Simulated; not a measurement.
# Sn2LaZn2, r2SCAN: a self-consistent calculation at fixed positions

Program: an electronic-structure code (development build), plane waves with its own PAW datasets. The cell is a known structure type with other elements put in, then strained and with its atoms displaced. It was generated, and needn't be a real material.

## Input

Lengths are in Å, energies in eV and positions fractional. Keys for the starting density, mixing and convergence are left out.

```yaml
crystal:
  lattice:
    - [0.114758, 4.697376, -0.05282]
    - [4.711981, 0.114758, -0.025061]
    - [2.445528, 2.473846, -5.872905]
  atoms:
    - { symbol: Sn, position: [0.727094, 0.263344, 0.498051] }
    - { symbol: Sn, position: [0.247627, 0.746234, 0.50187] }
    - { symbol: La, position: [0.015951, 0.987332, 0.998443] }
    - { symbol: Zn, position: [0.378287, 0.387099, 0.258481] }
    - { symbol: Zn, position: [0.613451, 0.594308, 0.769561] }
kpoints:
  mp_grid: { grid: [4, 4, 3], shift: [0.0, 0.5, 0.0] }
magnetization:
  spin_polarized: false
scf:
  occupations: { method: fermi_dirac }
  lower_state_search: "off"
hamiltonian:
  pseudopotentials: { kind: paw }
  xc: r2scan
basis:
  ecutwfc: 500
```

## Result

- Free energy: -24994.8869 eV per cell, -4998.9774 eV per atom (its zero depends on the PAW datasets)
- Energy extrapolated to zero smearing: -24994.8558 eV per cell
- Valence electrons: 63
- k-points at the start of the run: 24
- Spin: not polarised

Electrons near each atom are the smooth valence density's integral over a sphere (radii in Å: Sn 1.40, La 1.40, Zn 1.40). The spheres may overlap, only waves up to 11 Å⁻¹ are summed, and the values aren't ionic charges.

| Atom | Electrons |
|---|---|
| Sn 1 | 12.30 |
| Sn 2 | 12.29 |
| La 3 | 8.06 |
| Zn 4 | 11.27 |
| Zn 5 | 11.20 |

Long-wave Fourier components of the smooth valence density, as its integral over the cell times exp(-iG·r), in electrons:

| h k l | d, Å | Re | Im |
|---|---|---|---|
| 0 0 1 | 5.833 | -15.0 | 0.01 |
| 1 0 1 | 4.388 | -6.00 | 0.40 |
| 0 1 1 | 4.381 | -5.43 | 0.94 |
| 0 1 0 | 4.350 | -10.7 | -0.38 |
| 1 0 0 | 4.320 | -9.83 | -1.14 |
| 1 1 1 | 3.407 | 4.51 | -1.02 |
| 1 -1 0 | 3.245 | 4.58 | -3.28 |
| 1 0 2 | 3.028 | 14.1 | -2.20 |
| 0 1 2 | 3.013 | 16.1 | -1.09 |
| 0 1 -1 | 2.983 | 14.5 | 1.66 |
| 1 1 2 | 2.973 | 18.2 | 0.97 |
| 1 0 -1 | 2.962 | 15.4 | 0.88 |
| 0 0 2 | 2.916 | 3.21 | 3.00 |
| 1 1 0 | 2.912 | 22.6 | 0.97 |

This state isn't known to be the ground state.
